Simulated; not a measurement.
# SiFe2V, a composed functional: a self-consistent calculation at fixed positions

Program: an electronic-structure code (development build), plane waves with its own PAW datasets. The cell is strained, with displaced atoms. It was generated, and needn't be a real material.

## Input

Lengths are in Å, energies in eV and positions fractional. Keys for the starting density, mixing and convergence are left out.

```yaml
crystal:
  lattice:
    - [-0.081637, 2.732921, 2.729325]
    - [2.710662, -0.067733, 2.715421]
    - [2.727562, 2.735918, -0.084633]
  atoms:
    - { symbol: Si, position: [0.506803, 0.508018, 0.495702] }
    - { symbol: Fe, position: [0.240442, 0.25468, 0.257273] }
    - { symbol: Fe, position: [0.724563, 0.749311, 0.77557] }
    - { symbol: V, position: [0.001112, 0.019893, 0.020684] }
kpoints:
  mp_grid: { grid: [6, 6, 6], shift: [0.0, 0.5, 0.5] }
magnetization:
  spin_polarized: false
scf:
  occupations: { method: fermi_dirac }
  lower_state_search: "off"
hamiltonian:
  pseudopotentials: { kind: paw }
  xc:
    exchange: { pbe: { weight: 1.0, kappa: 1.199, mu: 0.2108 } }
    correlation: lyp
basis:
  ecutwfc: 420
```

## Result

- Free energy: -12512.3482 eV per cell, -3128.0870 eV per atom (its zero depends on the PAW datasets)
- Energy extrapolated to zero smearing: -12512.2683 eV per cell
- Valence electrons: 49
- k-points at the start of the run: 108
- Spin: not polarised

Electrons near each atom are the smooth valence density's integral over a sphere (radii in Å: Si 1.40, Fe 1.40, V 1.40). The spheres may overlap, only waves up to 11 Å⁻¹ are summed, and the values aren't ionic charges.

| Atom | Electrons |
|---|---|
| Si 1 | 4.21 |
| Fe 2 | 16.63 |
| Fe 3 | 16.60 |
| V 4 | 13.01 |

Long-wave Fourier components of the smooth valence density, as the integral over the cell of the density times exp(-iG·r), in electrons:

| h k l | d, Å | Re | Im |
|---|---|---|---|
| 0 0 1 | 3.231 | 8.79 | -1.34 |
| 1 0 0 | 3.227 | 6.27 | -0.13 |
| 0 1 0 | 3.205 | 6.98 | -1.03 |
| 1 1 1 | 3.102 | 7.30 | -2.16 |
| 1 0 1 | 2.767 | -13.3 | -1.26 |
| 1 1 0 | 2.763 | -13.1 | -3.30 |
| 0 1 1 | 2.758 | -13.3 | 0.52 |
| 1 0 -1 | 1.988 | 21.8 | 4.20 |
| 0 1 -1 | 1.981 | 22.2 | 1.53 |
| 1 -1 0 | 1.977 | 22.0 | 2.68 |
| 1 1 2 | 1.930 | 21.0 | -3.82 |
| 2 1 1 | 1.930 | 21.2 | 0.25 |
| 1 2 1 | 1.917 | 21.0 | -2.31 |
| 1 1 -1 | 1.691 | 3.01 | -0.37 |

This state isn't known to be the ground state. Spin polarisation was switched off, and a magnetic state may lie much lower.
